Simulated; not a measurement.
# Ti2Si2Gd2, r2SCAN: a self-consistent calculation at fixed positions

Program: an electronic-structure code (development build), plane waves with its own PAW datasets. The cell is a crystal's, with a point defect. It was generated, and needn't be a real material.

## Input

Lengths are in Å, energies in eV and positions fractional. Keys for the starting density, mixing and convergence are left out.

```yaml
crystal:
  lattice:
    - [4.125939, 0.00352, 0.007414]
    - [0.00352, 4.142376, -0.012592]
    - [0.014001, -0.023777, 7.765961]
  atoms:
    - { symbol: Ti, position: [0.730774, 0.24368, 0.006831] }
    - { symbol: Si, position: [0.241451, 0.732497, 0.996908] }
    - { symbol: Gd, position: [0.281271, 0.265869, 0.65427] }
    - { symbol: Gd, position: [0.798995, 0.784993, 0.335256] }
    - { symbol: Si, position: [0.294208, 0.177867, 0.235628] }
    - { symbol: Ti, position: [0.757093, 0.736319, 0.788645] }
kpoints:
  mp_grid: { grid: [4, 4, 3], shift: [0.0, 0.5, 0.0] }
magnetization:
  spin_polarized: false
scf:
  occupations: { method: fermi_dirac }
  lower_state_search: standard
hamiltonian:
  pseudopotentials: { kind: paw }
  xc: r2scan
basis:
  ecutwfc: 500
```

## Result

- Free energy: -24964.5758 eV per cell, -4160.7626 eV per atom (its zero depends on the PAW datasets)
- Energy extrapolated to zero smearing: -24964.3896 eV per cell
- Valence electrons: 68
- k-points at the start of the run: 24
- Spin: not polarised

Electrons near each atom are the smooth valence density's integral over a sphere (radii in Å: Ti 1.40, Si 1.40, Gd 1.40). The spheres may overlap, only waves up to 11 Å⁻¹ are summed, and the values aren't ionic charges.

| Atom | Electrons |
|---|---|
| Ti 1 | 10.86 |
| Si 2 | 3.32 |
| Gd 3 | 15.86 |
| Gd 4 | 15.89 |
| Si 5 | 3.44 |
| Ti 6 | 10.95 |

Long-wave Fourier components of the smooth valence density, as its integral over the cell times exp(-iG·r), in electrons:

| h k l | d, Å | Re | Im |
|---|---|---|---|
| 0 0 1 | 7.766 | -0.27 | 6.37 |
| 0 1 0 | 4.142 | 1.92 | -0.12 |
| 1 0 0 | 4.126 | 0.24 | 13.5 |
| 0 0 2 | 3.883 | -9.80 | 2.50 |
| 0 1 -1 | 3.664 | -10.9 | 0.87 |
| 1 0 1 | 3.649 | 8.98 | 5.13 |
| 0 1 1 | 3.646 | 9.50 | -8.82 |
| 1 0 -1 | 3.638 | -11.8 | 13.6 |
| 1 1 0 | 2.926 | -18.8 | 8.99 |
| 1 -1 0 | 2.921 | 20.1 | -4.08 |
| 0 1 -2 | 2.842 | 21.5 | -14.7 |
| 1 0 2 | 2.833 | -21.9 | 4.42 |
| 0 1 2 | 2.824 | -22.3 | -9.70 |
| 1 0 -2 | 2.823 | 18.6 | -5.08 |

This state isn't known to be the ground state.
